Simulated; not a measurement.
# O8Al4Eu2, PBE: a self-consistent calculation at fixed positions

Program: an electronic-structure code (development build), plane waves with its own PAW datasets. The cell is a known structure type with other elements put in, then strained and with its atoms displaced. It was generated, and needn't be a real material.

## Input

Lengths are in Å, energies in eV and positions fractional. Keys for the starting density, mixing and convergence are left out.

```yaml
crystal:
  lattice:
    - [5.596634, -0.040236, -0.033595]
    - [-0.027249, 3.825239, -0.040675]
    - [-1.441833, -0.064716, 7.177824]
  atoms:
    - { symbol: O, position: [0.635532, 0.260217, 0.090359] }
    - { symbol: O, position: [0.36418, 0.742817, 0.931191] }
    - { symbol: O, position: [0.139221, 0.237159, 0.071922] }
    - { symbol: O, position: [0.853619, 0.752534, 0.922348] }
    - { symbol: Al, position: [0.334191, 0.267236, 0.88094] }
    - { symbol: Al, position: [0.640903, 0.744998, 0.126545] }
    - { symbol: Eu, position: [0.716306, 0.272261, 0.424617] }
    - { symbol: Eu, position: [0.279566, 0.730232, 0.581242] }
    - { symbol: O, position: [0.559619, 0.263358, 0.699946] }
    - { symbol: O, position: [0.435201, 0.725339, 0.305343] }
    - { symbol: O, position: [0.052818, 0.232893, 0.694945] }
    - { symbol: O, position: [0.954473, 0.773754, 0.31278] }
    - { symbol: Al, position: [0.847623, 0.242225, 0.861152] }
    - { symbol: Al, position: [0.158888, 0.767604, 0.130623] }
kpoints:
  mp_grid: { grid: [4, 5, 3], shift: [0.0, 0.0, 0.5] }
magnetization:
  spin_polarized: false
scf:
  occupations: { method: fermi_dirac }
  lower_state_search: "off"
hamiltonian:
  pseudopotentials: { kind: paw }
  xc: pbe
basis:
  ecutwfc: 420
```

## Result

- Free energy: -24229.1041 eV per cell, -1730.6503 eV per atom (its zero depends on the PAW datasets)
- Energy extrapolated to zero smearing: -24228.3032 eV per cell
- Valence electrons: 94
- k-points at the start of the run: 31
- Spin: not polarised

Electrons near each atom are the smooth valence density's integral over a sphere (radii in Å: O 0.95, Al 1.40, Eu 1.40). The spheres may overlap, only waves up to 11 Å⁻¹ are summed, and the values aren't ionic charges.

| Atom | Electrons |
|---|---|
| O 1 | 5.84 |
| O 2 | 5.89 |
| O 3 | 5.85 |
| O 4 | 5.80 |
| Al 5 | 3.64 |
| Al 6 | 3.62 |
| Eu 7 | 14.97 |
| Eu 8 | 14.96 |
| O 9 | 5.80 |
| O 10 | 5.83 |
| O 11 | 5.82 |
| O 12 | 5.74 |
| Al 13 | 3.64 |
| Al 14 | 3.62 |

Long-wave Fourier components of the smooth valence density, as the integral over the cell of the density times exp(-iG·r), in electrons:

| h k l | d, Å | Re | Im |
|---|---|---|---|
| 0 0 1 | 7.168 | -8.03 | 0.14 |
| 1 0 0 | 5.480 | -5.54 | -0.50 |
| 1 0 -1 | 4.855 | -7.46 | -1.08 |
| 1 0 1 | 3.981 | 13.7 | 0.19 |
| 0 1 0 | 3.824 | -3.06 | -0.02 |
| 0 0 2 | 3.584 | 8.16 | -0.38 |
| 0 1 -1 | 3.404 | 1.40 | 0.03 |
| 0 1 1 | 3.345 | 3.28 | 0.11 |
| 1 0 -2 | 3.325 | 15.0 | -0.82 |
| 1 -1 0 | 3.163 | -16.7 | -0.39 |
| 1 1 0 | 3.110 | 23.4 | -0.13 |
| 1 -1 -1 | 3.007 | 19.8 | 0.62 |
| 1 1 -1 | 3.002 | -19.1 | 0.21 |
| 1 -1 1 | 2.793 | 12.7 | 0.55 |

This state isn't known to be the ground state. Spin polarisation was switched off, and a magnetic state may lie much lower.
